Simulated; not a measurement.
# Ta2O6Ag2, PBE: a self-consistent calculation at fixed positions

Program: an electronic-structure code (development build), plane waves with its own PAW datasets. The cell is strained, with displaced atoms. It was generated, and needn't be a real material.

## Input

Lengths are in Å, energies in eV and positions fractional. Keys for the starting density, mixing and convergence are left out.

```yaml
crystal:
  lattice:
    - [5.58525, -0.101399, -0.107633]
    - [-2.880439, 4.720652, -0.013142]
    - [-0.030474, -3.177242, 4.677292]
  atoms:
    - { symbol: Ta, position: [0.983795, 0.992115, 0.998228] }
    - { symbol: Ta, position: [0.492682, 0.98393, 0.483557] }
    - { symbol: O, position: [0.8221, 0.523813, 0.756393] }
    - { symbol: O, position: [0.22899, 0.041882, 0.749965] }
    - { symbol: O, position: [0.688273, 0.925806, 0.749316] }
    - { symbol: O, position: [0.756423, 0.961329, 0.264661] }
    - { symbol: O, position: [0.19944, 0.505861, 0.258387] }
    - { symbol: O, position: [0.301206, 0.048856, 0.255578] }
    - { symbol: Ag, position: [0.258342, 0.51319, 0.739582] }
    - { symbol: Ag, position: [0.760779, 0.494905, 0.239205] }
kpoints:
  mp_grid: { grid: [4, 5, 4], shift: [0.5, 0.5, 0.0] }
magnetization:
  spin_polarized: false
scf:
  occupations: { method: fermi_dirac, width: 0.116 }
  lower_state_search: "off"
hamiltonian:
  pseudopotentials: { kind: paw }
  xc: pbe
basis:
  ecutwfc: 420
```

## Result

- Free energy: -38454.4449 eV per cell, -3845.4445 eV per atom (its zero depends on the PAW datasets)
- Energy extrapolated to zero smearing: -38454.4449 eV per cell
- Valence electrons: 100
- k-points at the start of the run: 40
- Spin: not polarised

Electrons near each atom are the smooth valence density's integral over a sphere (radii in Å: Ta 1.40, O 0.95, Ag 1.40). The spheres may overlap, only waves up to 11 Å⁻¹ are summed, and the values aren't ionic charges.

| Atom | Electrons |
|---|---|
| Ta 1 | 12.09 |
| Ta 2 | 11.89 |
| O 3 | 5.81 |
| O 4 | 5.71 |
| O 5 | 5.79 |
| O 6 | 5.78 |
| O 7 | 5.86 |
| O 8 | 5.76 |
| Ag 9 | 17.91 |
| Ag 10 | 17.86 |

Long-wave Fourier components of the smooth valence density, as its integral over the cell times exp(-iG·r), in electrons:

| h k l | d, Å | Re | Im |
|---|---|---|---|
| 0 0 1 | 4.629 | -0.67 | -0.76 |
| 1 -1 0 | 4.623 | -1.58 | 1.08 |
| 0 1 -1 | 4.463 | 3.07 | 0.44 |
| 1 0 0 | 4.398 | 1.41 | 0.10 |
| 1 0 -1 | 3.988 | -4.00 | 3.33 |
| 1 -1 1 | 3.952 | -4.09 | 0.55 |
| 0 1 0 | 3.821 | -4.01 | 3.58 |
| 1 -1 -1 | 2.853 | 28.4 | -4.96 |
| 0 1 -2 | 2.825 | 28.2 | -5.92 |
| 2 -1 0 | 2.790 | 26.2 | -2.36 |
| 1 -2 1 | 2.762 | 26.1 | 1.78 |
| 1 0 1 | 2.733 | 27.7 | 2.49 |
| 1 1 -1 | 2.674 | 24.7 | -1.49 |
| 1 0 -2 | 2.444 | -0.74 | 1.31 |

This state isn't known to be the ground state.
